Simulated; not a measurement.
# Ir6Hf2B8, r2SCAN: a self-consistent calculation at fixed positions

Program: an electronic-structure code (development build), plane waves with its own PAW datasets. The cell matches entry 2105436 of the Crystallography Open Database, at 0.975 times its volume per atom.

## Input

Lengths are in Å, energies in eV and positions fractional. Keys for the starting density, mixing and convergence are left out.

```yaml
crystal:
  lattice:
    - [7.4846, 0.0, 0.0]
    - [-3.7423, 6.481854, 0.0]
    - [0.0, 0.0, 3.457711]
  atoms:
    - { symbol: Ir, position: [0.0734, 0.3285, 0.25] }
    - { symbol: Ir, position: [0.7449, 0.0734, 0.75] }
    - { symbol: Ir, position: [0.6715, 0.7449, 0.25] }
    - { symbol: Ir, position: [0.9266, 0.6715, 0.75] }
    - { symbol: Ir, position: [0.2551, 0.9266, 0.25] }
    - { symbol: Ir, position: [0.3285, 0.2551, 0.75] }
    - { symbol: Hf, position: [0.3333, 0.6667, 0.75] }
    - { symbol: Hf, position: [0.6666, 0.3333, 0.25] }
    - { symbol: B, position: [0.0, 0.0, 0.0] }
    - { symbol: B, position: [0.0, 0.0, 0.5] }
    - { symbol: B, position: [0.395, 0.439, 0.25] }
    - { symbol: B, position: [0.956, 0.395, 0.75] }
    - { symbol: B, position: [0.561, 0.956, 0.25] }
    - { symbol: B, position: [0.605, 0.561, 0.75] }
    - { symbol: B, position: [0.044, 0.605, 0.25] }
    - { symbol: B, position: [0.439, 0.044, 0.75] }
kpoints:
  mp_grid: { grid: [3, 3, 5], shift: [0.0, 0.0, 0.5] }
magnetization:
  spin_polarized: false
scf:
  occupations: { method: fermi_dirac }
  lower_state_search: "off"
hamiltonian:
  pseudopotentials: { kind: paw }
  xc: r2scan
basis:
  ecutwfc: 500
```

## Result

- Free energy: -104419.4184 eV per cell, -6526.2136 eV per atom (its zero depends on the PAW datasets)
- Energy extrapolated to zero smearing: -104419.3555 eV per cell
- Valence electrons: 178
- k-points at the start of the run: 15
- Spin: not polarised

Electrons near each atom are the smooth valence density's integral over a sphere (radii in Å: Ir 1.40, Hf 1.40, B 1.15). The spheres may overlap, only waves up to 11 Å⁻¹ are summed, and the values aren't ionic charges.

| Atom | Electrons |
|---|---|
| Ir 1 | 16.63 |
| Ir 2 | 16.63 |
| Ir 3 | 16.63 |
| Ir 4 | 16.63 |
| Ir 5 | 16.63 |
| Ir 6 | 16.63 |
| Hf 7 | 24.21 |
| Hf 8 | 24.21 |
| B 9 | 3.22 |
| B 10 | 3.22 |
| B 11 | 3.37 |
| B 12 | 3.37 |
| B 13 | 3.37 |
| B 14 | 3.37 |
| B 15 | 3.37 |
| B 16 | 3.37 |

Long-wave Fourier components of the smooth valence density, as the integral over the cell of the density times exp(-iG·r), in electrons:

| h k l | d, Å | Re | Im |
|---|---|---|---|
| 0 1 0 | 6.482 | -10.6 | 0.00 |
| 1 0 0 | 6.482 | -10.6 | -0.01 |
| 1 -1 0 | 6.482 | -10.6 | -0.01 |
| 1 1 0 | 3.742 | 8.94 | 0.01 |
| 1 -2 0 | 3.742 | 8.94 | 0.01 |
| 2 -1 0 | 3.742 | 8.94 | 0.03 |
| 0 2 0 | 3.241 | -29.8 | 0.00 |
| 2 0 0 | 3.241 | -29.8 | -0.01 |
| 2 -2 0 | 3.241 | -29.8 | -0.01 |
| 0 1 1 | 3.051 | -17.5 | 0.00 |
| 0 1 -1 | 3.051 | 17.5 | 0.00 |
| 1 0 1 | 3.051 | 17.5 | 0.01 |
| 1 0 -1 | 3.051 | -17.5 | -0.01 |
| 1 -1 1 | 3.051 | -17.5 | -0.01 |

This state isn't known to be the ground state.
